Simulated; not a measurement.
# Zn3Pt2La3S, PBE: a self-consistent calculation at fixed positions

Program: an electronic-structure code (development build), plane waves with its own PAW datasets. The cell is a crystal's, with a point defect. It was generated, and needn't be a real material.

## Input

Lengths are in Å, energies in eV and positions fractional. Keys for the starting density, mixing and convergence are left out.

```yaml
crystal:
  lattice:
    - [3.739587, 6.587785, -0.274972]
    - [-3.836627, 6.643811, -0.074664]
    - [-0.105963, -0.106785, 4.112141]
  atoms:
    - { symbol: Zn, position: [0.785583, 0.230503, 0.518444] }
    - { symbol: Zn, position: [0.242967, 0.978177, 0.554247] }
    - { symbol: Zn, position: [0.00745, 0.722439, 0.450587] }
    - { symbol: Pt, position: [0.010599, 0.966222, 0.988492] }
    - { symbol: La, position: [0.422403, 0.595962, 0.01212] }
    - { symbol: La, position: [0.556608, 0.010832, 0.040307] }
    - { symbol: La, position: [0.973324, 0.408886, 0.977005] }
    - { symbol: Pt, position: [0.673466, 0.68237, 0.489498] }
    - { symbol: S, position: [0.354948, 0.320565, 0.460513] }
kpoints:
  mp_grid: { grid: [3, 3, 5], shift: [0.0, 0.0, 0.5] }
magnetization:
  spin_polarized: false
scf:
  occupations: { method: fermi_dirac }
  lower_state_search: "off"
hamiltonian:
  pseudopotentials: { kind: paw }
  xc: pbe
total_charge: 2
basis:
  ecutwfc: 420
```

## Result

- Free energy: -54688.3468 eV per cell, -6076.4830 eV per atom (its zero depends on the PAW datasets)
- Energy extrapolated to zero smearing: -54688.2758 eV per cell
- Valence electrons: 109
- k-points at the start of the run: 23
- Spin: not polarised

Electrons near each atom are the smooth valence density's integral over a sphere (radii in Å: Zn 1.40, Pt 1.40, La 1.40, S 1.32). The spheres may overlap, only waves up to 11 Å⁻¹ are summed, and the values aren't ionic charges.

| Atom | Electrons |
|---|---|
| Zn 1 | 11.05 |
| Zn 2 | 11.10 |
| Zn 3 | 11.05 |
| Pt 4 | 16.81 |
| La 5 | 8.11 |
| La 6 | 8.14 |
| La 7 | 8.11 |
| Pt 8 | 16.96 |
| S 9 | 5.25 |

Long-wave Fourier components of the smooth valence density, as its integral over the cell times exp(-iG·r), in electrons:

| h k l | d, Å | Re | Im |
|---|---|---|---|
| 0 1 0 | 6.615 | 11.6 | 14.6 |
| 1 1 0 | 6.608 | 9.63 | -10.1 |
| 1 0 0 | 6.520 | 12.3 | 8.88 |
| 0 0 1 | 4.104 | -14.0 | -0.63 |
| 1 2 0 | 3.836 | 15.0 | -7.92 |
| 1 -1 0 | 3.784 | 9.33 | -10.5 |
| 2 1 0 | 3.780 | 17.8 | 3.89 |
| 1 0 -1 | 3.591 | 2.85 | -10.7 |
| 1 1 -1 | 3.572 | 1.99 | 3.49 |
| 0 1 1 | 3.518 | 10.8 | -2.94 |
| 0 1 -1 | 3.457 | 3.25 | -10.3 |
| 1 1 1 | 3.406 | 15.2 | 11.3 |
| 1 0 1 | 3.366 | 6.83 | -7.24 |
| 0 2 0 | 3.308 | 0.76 | -5.07 |

This state isn't known to be the ground state.
